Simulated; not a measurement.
# Sc, revPBE: a self-consistent calculation at fixed positions

Program: an electronic-structure code (development build), plane waves with its own PAW datasets. The cell matches entry 1534875 of the Crystallography Open Database, at 1.049 times its volume per atom.

## Input

Lengths are in Å, energies in eV and positions fractional. Keys for the starting density, mixing and convergence are left out.

```yaml
crystal:
  lattice:
    - [0.0, 2.296426, 2.296426]
    - [2.296426, 0.0, 2.296426]
    - [2.296426, 2.296426, 0.0]
  atoms:
    - { symbol: Sc, position: [0.0, 0.0, 0.0] }
kpoints:
  mp_grid: { grid: [7, 7, 7], shift: [0.0, 0.0, 0.0] }
magnetization:
  spin_polarized: false
scf:
  occupations: { method: fermi_dirac }
  lower_state_search: "off"
hamiltonian:
  pseudopotentials: { kind: paw }
  xc: revpbe
basis:
  ecutwfc: 420
```

## Result

- Free energy: -2138.8910 eV per cell, -2138.8910 eV per atom (its zero depends on the PAW datasets)
- Energy extrapolated to zero smearing: -2138.8597 eV per cell
- Valence electrons: 11
- k-points at the start of the run: 20
- Spin: not polarised

Electrons near each atom are the smooth valence density's integral over a sphere (radii in Å: Sc 1.40). The spheres may overlap, only waves up to 11 Å⁻¹ are summed, and the values aren't ionic charges.

| Atom | Electrons |
|---|---|
| Sc 1 | 9.50 |

Long-wave Fourier components of the smooth valence density, as its integral over the cell times exp(-iG·r), in electrons:

| h k l | d, Å | Re | Im |
|---|---|---|---|
| 0 0 1 | 2.652 | 5.59 | 0.00 |
| 0 1 0 | 2.652 | 5.59 | 0.00 |
| 1 0 0 | 2.652 | 5.59 | 0.00 |
| 1 1 1 | 2.652 | 5.59 | 0.00 |
| 0 1 1 | 2.296 | 4.89 | 0.00 |
| 1 0 1 | 2.296 | 4.89 | 0.00 |
| 1 1 0 | 2.296 | 4.89 | 0.00 |
| 0 1 -1 | 1.624 | 2.92 | 0.00 |
| 1 0 -1 | 1.624 | 2.92 | 0.00 |
| 1 1 2 | 1.624 | 2.92 | 0.00 |
| 1 2 1 | 1.624 | 2.92 | 0.00 |
| 1 -1 0 | 1.624 | 2.92 | 0.00 |
| 2 1 1 | 1.624 | 2.92 | 0.00 |
| 0 1 2 | 1.385 | 1.93 | 0.00 |

This state isn't known to be the ground state.
